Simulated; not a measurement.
# PdCrS2, a composed functional: a self-consistent calculation at fixed positions

Program: an electronic-structure code (development build), plane waves with its own PAW datasets. The cell is a known structure type with other elements put in, then strained and with its atoms displaced. It was generated, and needn't be a real material.

## Input

Lengths are in Å, energies in eV and positions fractional. Keys for the starting density, mixing and convergence are left out.

```yaml
crystal:
  lattice:
    - [1.728228, 3.029457, -0.017766]
    - [-1.74567, 3.039527, -0.013019]
    - [-1.749608, 0.980013, 7.133587]
  atoms:
    - { symbol: Pd, position: [0.867403, 0.246711, 0.505319], spin: 1.0 }
    - { symbol: Cr, position: [0.325954, 0.353249, 0.971594], spin: -3.0 }
    - { symbol: S, position: [0.973393, 0.100746, 0.833446] }
    - { symbol: S, position: [0.703217, 0.563195, 0.161084] }
kpoints:
  mp_grid: { grid: [6, 6, 3], shift: [0, 0, 0] }
magnetization:
  spin_polarized: true
scf:
  occupations: { method: fermi_dirac }
hamiltonian:
  pseudopotentials: { kind: paw }
  xc: { exchange: pbe, correlation: pbe, exx: { coeff: 0.357 } }
basis:
  ecutwfc: 420
```

## Result

- Free energy: -12160.7030 eV per cell, -3040.1758 eV per atom (its zero depends on the PAW datasets)
- Energy extrapolated to zero smearing: -12160.7027 eV per cell
- Valence electrons: 44
- k-points at the start of the run: 56
- Spin: collinear
- Total spin moment of the cell: about -2.0 μB

Electrons near each atom are the smooth valence density's integral over a sphere (radii in Å: Pd 1.40, Cr 1.40, S 1.32). The spheres may overlap, only waves up to 11 Å⁻¹ are summed, and the values aren't ionic charges. The spin moments are the program's own, from other spheres that don't overlap.

| Atom | Electrons | Spin moment, μB |
|---|---|---|
| Pd 1 | 17.08 | 0.59 |
| Cr 2 | 13.74 | -2.67 |
| S 3 | 5.75 | 0.13 |
| S 4 | 5.45 | 0.18 |

Long-wave Fourier components of the smooth valence density, as its integral over the cell times exp(-iG·r), in electrons:

| h k l | d, Å | Re | Im |
|---|---|---|---|
| 0 0 1 | 7.136 | 1.46 | 2.89 |
| 0 0 2 | 3.568 | 19.5 | 2.58 |
| 1 1 0 | 3.009 | 6.90 | -3.05 |
| 0 1 1 | 2.992 | -2.07 | 6.97 |
| 1 0 0 | 2.975 | 5.35 | 3.24 |
| 1 1 1 | 2.912 | -13.8 | 15.5 |
| 0 1 0 | 2.911 | -5.56 | -19.2 |
| 1 0 -1 | 2.901 | -13.7 | -17.2 |
| 1 1 -1 | 2.651 | -8.65 | 11.5 |
| 0 1 2 | 2.629 | -1.22 | -15.2 |
| 1 0 1 | 2.614 | -7.69 | -12.1 |
| 0 1 -1 | 2.472 | -8.09 | 1.62 |
| 1 0 -2 | 2.470 | -1.81 | -0.55 |
| 1 1 2 | 2.464 | -0.41 | 1.27 |

This state isn't known to be the ground state.
